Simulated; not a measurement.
# Cs2TeBr6, r2SCAN: a self-consistent calculation at fixed positions

Program: an electronic-structure code (development build), plane waves with its own PAW datasets. The cell is strained, with displaced atoms. It was generated, and needn't be a real material.

## Input

Lengths are in Å, energies in eV and positions fractional. Keys for the starting density, mixing and convergence are left out.

```yaml
crystal:
  lattice:
    - [-0.003885, 5.358909, 5.405388]
    - [5.432189, 0.01507, 5.386433]
    - [5.472406, 5.380171, -0.025147]
  atoms:
    - { symbol: Cs, position: [0.246668, 0.268487, 0.222302] }
    - { symbol: Cs, position: [0.734275, 0.771088, 0.75726] }
    - { symbol: Te, position: [0.019094, 0.990751, 0.016098] }
    - { symbol: Br, position: [0.761221, 0.241403, 0.218585] }
    - { symbol: Br, position: [0.228984, 0.799211, 0.219735] }
    - { symbol: Br, position: [0.204118, 0.738379, 0.786935] }
    - { symbol: Br, position: [0.735342, 0.292746, 0.735229] }
    - { symbol: Br, position: [0.282537, 0.261904, 0.732773] }
    - { symbol: Br, position: [0.77929, 0.738954, 0.230175] }
kpoints:
  mp_grid: { grid: [3, 3, 3], shift: [0.5, 0.5, 0.5] }
magnetization:
  spin_polarized: false
scf:
  occupations: { method: fermi_dirac, width: 0.0127 }
  lower_state_search: "off"
hamiltonian:
  pseudopotentials: { kind: paw }
  xc: r2scan
basis:
  ecutwfc: 500
```

## Result

- Free energy: -35132.9987 eV per cell, -3903.6665 eV per atom (its zero depends on the PAW datasets)
- Energy extrapolated to zero smearing: -35132.9987 eV per cell
- Valence electrons: 76
- k-points at the start of the run: 14
- Spin: not polarised

Electrons near each atom are the smooth valence density's integral over a sphere (radii in Å: Cs 1.40, Te 1.40, Br 1.40). The spheres may overlap, only waves up to 11 Å⁻¹ are summed, and the values aren't ionic charges.

| Atom | Electrons |
|---|---|
| Cs 1 | 6.68 |
| Cs 2 | 6.68 |
| Te 3 | 14.14 |
| Br 4 | 6.17 |
| Br 5 | 6.34 |
| Br 6 | 6.13 |
| Br 7 | 6.08 |
| Br 8 | 6.05 |
| Br 9 | 6.09 |

Long-wave Fourier components of the smooth valence density, as the integral over the cell of the density times exp(-iG·r), in electrons:

| h k l | d, Å | Re | Im |
|---|---|---|---|
| 0 0 1 | 6.278 | 18.1 | -0.79 |
| 1 0 0 | 6.245 | 15.1 | -1.21 |
| 1 1 1 | 6.239 | 12.2 | -1.77 |
| 0 1 0 | 6.216 | 12.9 | 0.41 |
| 0 1 1 | 5.454 | 11.6 | -0.68 |
| 1 1 0 | 5.408 | 11.1 | 2.02 |
| 1 0 1 | 5.362 | 11.6 | -6.89 |
| 1 0 -1 | 3.856 | 12.6 | 1.08 |
| 1 1 2 | 3.837 | 11.4 | -3.97 |
| 1 2 1 | 3.825 | 11.2 | -5.95 |
| 1 -1 0 | 3.811 | 11.8 | -5.41 |
| 0 1 -1 | 3.810 | 11.8 | 5.13 |
| 2 1 1 | 3.806 | 11.0 | 1.12 |
| 0 1 2 | 3.295 | 6.52 | -1.29 |

This state isn't known to be the ground state.
